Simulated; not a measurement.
# Pt2ZrCl6, PBE: a self-consistent calculation at fixed positions

Program: an electronic-structure code (development build), plane waves with its own PAW datasets. The cell is a known structure type with other elements put in, then strained and with its atoms displaced. It was generated, and needn't be a real material.

## Input

Lengths are in Å, energies in eV and positions fractional. Keys for the starting density, mixing and convergence are left out.

```yaml
crystal:
  lattice:
    - [0.057153, 5.148529, 5.188953]
    - [5.02504, 0.12346, 5.122646]
    - [5.246118, 5.3033, -0.097618]
  atoms:
    - { symbol: Pt, position: [0.249683, 0.248668, 0.252575] }
    - { symbol: Pt, position: [0.752036, 0.730598, 0.765869] }
    - { symbol: Zr, position: [0.494058, 0.500148, 0.500008] }
    - { symbol: Cl, position: [0.292454, 0.70689, 0.283012] }
    - { symbol: Cl, position: [0.286226, 0.722756, 0.705903] }
    - { symbol: Cl, position: [0.711179, 0.292695, 0.711527] }
    - { symbol: Cl, position: [0.719099, 0.283945, 0.290357] }
    - { symbol: Cl, position: [0.293712, 0.291566, 0.71037] }
    - { symbol: Cl, position: [0.72061, 0.707815, 0.290759] }
kpoints:
  mp_grid: { grid: [3, 3, 3], shift: [0.5, 0.5, 0.5] }
magnetization:
  spin_polarized: false
scf:
  occupations: { method: fermi_dirac }
  lower_state_search: "off"
hamiltonian:
  pseudopotentials: { kind: paw }
  xc: pbe
basis:
  ecutwfc: 420
```

## Result

- Free energy: -35702.7672 eV per cell, -3966.9741 eV per atom (its zero depends on the PAW datasets)
- Energy extrapolated to zero smearing: -35702.4817 eV per cell
- Valence electrons: 90
- k-points at the start of the run: 14
- Spin: not polarised

Electrons near each atom are the smooth valence density's integral over a sphere (radii in Å: Pt 1.40, Zr 1.40, Cl 1.28). The spheres may overlap, only waves up to 11 Å⁻¹ are summed, and the values aren't ionic charges.

| Atom | Electrons |
|---|---|
| Pt 1 | 16.32 |
| Pt 2 | 16.32 |
| Zr 3 | 11.37 |
| Cl 4 | 6.37 |
| Cl 5 | 6.35 |
| Cl 6 | 6.32 |
| Cl 7 | 6.36 |
| Cl 8 | 6.40 |
| Cl 9 | 6.29 |

Long-wave Fourier components of the smooth valence density, as its integral over the cell times exp(-iG·r), in electrons:

| h k l | d, Å | Re | Im |
|---|---|---|---|
| 0 0 1 | 6.139 | -17.2 | -0.16 |
| 1 1 1 | 5.987 | -17.5 | -0.13 |
| 1 0 0 | 5.896 | -17.4 | -0.14 |
| 0 1 0 | 5.795 | -19.6 | -0.06 |
| 1 1 0 | 5.203 | -7.99 | -1.56 |
| 1 0 1 | 5.158 | -8.09 | 1.57 |
| 0 1 1 | 5.099 | -8.27 | 0.06 |
| 1 1 2 | 3.729 | 25.7 | -1.69 |
| 1 0 -1 | 3.701 | 25.7 | 1.92 |
| 0 1 -1 | 3.672 | 25.5 | 2.88 |
| 2 1 1 | 3.654 | 25.5 | 0.84 |
| 1 2 1 | 3.586 | 25.1 | 2.71 |
| 1 -1 0 | 3.532 | 24.8 | -1.81 |
| 1 1 -1 | 3.177 | -7.15 | -0.54 |

This state isn't known to be the ground state.
